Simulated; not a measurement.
# SbY2Na3O6, r2SCAN: a self-consistent calculation at fixed positions

Program: an electronic-structure code (development build), plane waves with its own PAW datasets. The cell is a known structure type with other elements put in, then strained and with its atoms displaced. It was generated, and needn't be a real material.

## Input

Lengths are in Å, energies in eV and positions fractional. Keys for the starting density, mixing and convergence are left out.

```yaml
crystal:
  lattice:
    - [2.930851, 5.08089, 0.031123]
    - [2.985477, -5.112511, -0.02787]
    - [1.99903, -0.044292, -5.623519]
  atoms:
    - { symbol: Sb, position: [0.003939, 0.01134, 0.003926] }
    - { symbol: "Y", position: [0.664587, 0.334171, 0.001895] }
    - { symbol: "Y", position: [0.336905, 0.669538, 0.978858] }
    - { symbol: Na, position: [0.49043, 0.485628, 0.510275] }
    - { symbol: Na, position: [0.846636, 0.180195, 0.485452] }
    - { symbol: Na, position: [0.174244, 0.843258, 0.511701] }
    - { symbol: O, position: [0.637591, 0.961566, 0.194753] }
    - { symbol: O, position: [0.051931, 0.372921, 0.785119] }
    - { symbol: O, position: [0.356309, 0.041796, 0.78586] }
    - { symbol: O, position: [0.940074, 0.624088, 0.205853] }
    - { symbol: O, position: [0.764006, 0.752474, 0.803307] }
    - { symbol: O, position: [0.239351, 0.245202, 0.182113] }
kpoints:
  mp_grid: { grid: [4, 4, 3], shift: [0.0, 0.0, 0.5] }
magnetization:
  spin_polarized: false
scf:
  occupations: { method: fermi_dirac }
  lower_state_search: "off"
hamiltonian:
  pseudopotentials: { kind: paw }
  xc: r2scan
basis:
  ecutwfc: 500
```

## Result

- Free energy: -22108.1131 eV per cell, -1842.3428 eV per atom (its zero depends on the PAW datasets)
- Energy extrapolated to zero smearing: -22108.1130 eV per cell
- Valence electrons: 100
- k-points at the start of the run: 26
- Spin: not polarised

Electrons near each atom are the smooth valence density's integral over a sphere (radii in Å: Sb 1.40, Y 1.40, Na 1.40, O 0.95). The spheres may overlap, only waves up to 11 Å⁻¹ are summed, and the values aren't ionic charges.

| Atom | Electrons |
|---|---|
| Sb 1 | 13.43 |
| Y 2 | 9.03 |
| Y 3 | 8.99 |
| Na 4 | 8.29 |
| Na 5 | 8.32 |
| Na 6 | 8.36 |
| O 7 | 5.72 |
| O 8 | 5.71 |
| O 9 | 5.72 |
| O 10 | 5.68 |
| O 11 | 5.71 |
| O 12 | 5.77 |

Long-wave Fourier components of the smooth valence density, as its integral over the cell times exp(-iG·r), in electrons:

| h k l | d, Å | Re | Im |
|---|---|---|---|
| 0 0 1 | 5.624 | 15.5 | 1.59 |
| 1 -1 0 | 5.096 | 5.90 | -0.26 |
| 0 1 0 | 4.904 | 7.02 | -2.14 |
| 1 0 0 | 4.879 | 8.18 | -1.07 |
| 0 1 1 | 4.409 | 3.23 | -0.73 |
| 1 0 1 | 4.356 | 7.86 | -0.09 |
| 1 -1 -1 | 3.799 | 4.69 | 0.73 |
| 1 -1 1 | 3.755 | 5.97 | 0.98 |
| 1 0 -1 | 3.252 | 0.80 | 1.76 |
| 0 1 -1 | 3.246 | 6.49 | 1.23 |
| 1 1 1 | 2.916 | -0.32 | 0.72 |
| 1 -2 0 | 2.909 | -6.10 | 0.80 |
| 2 -1 0 | 2.893 | -4.48 | 0.54 |
| 0 1 2 | 2.833 | 0.15 | -2.59 |

This state isn't known to be the ground state.
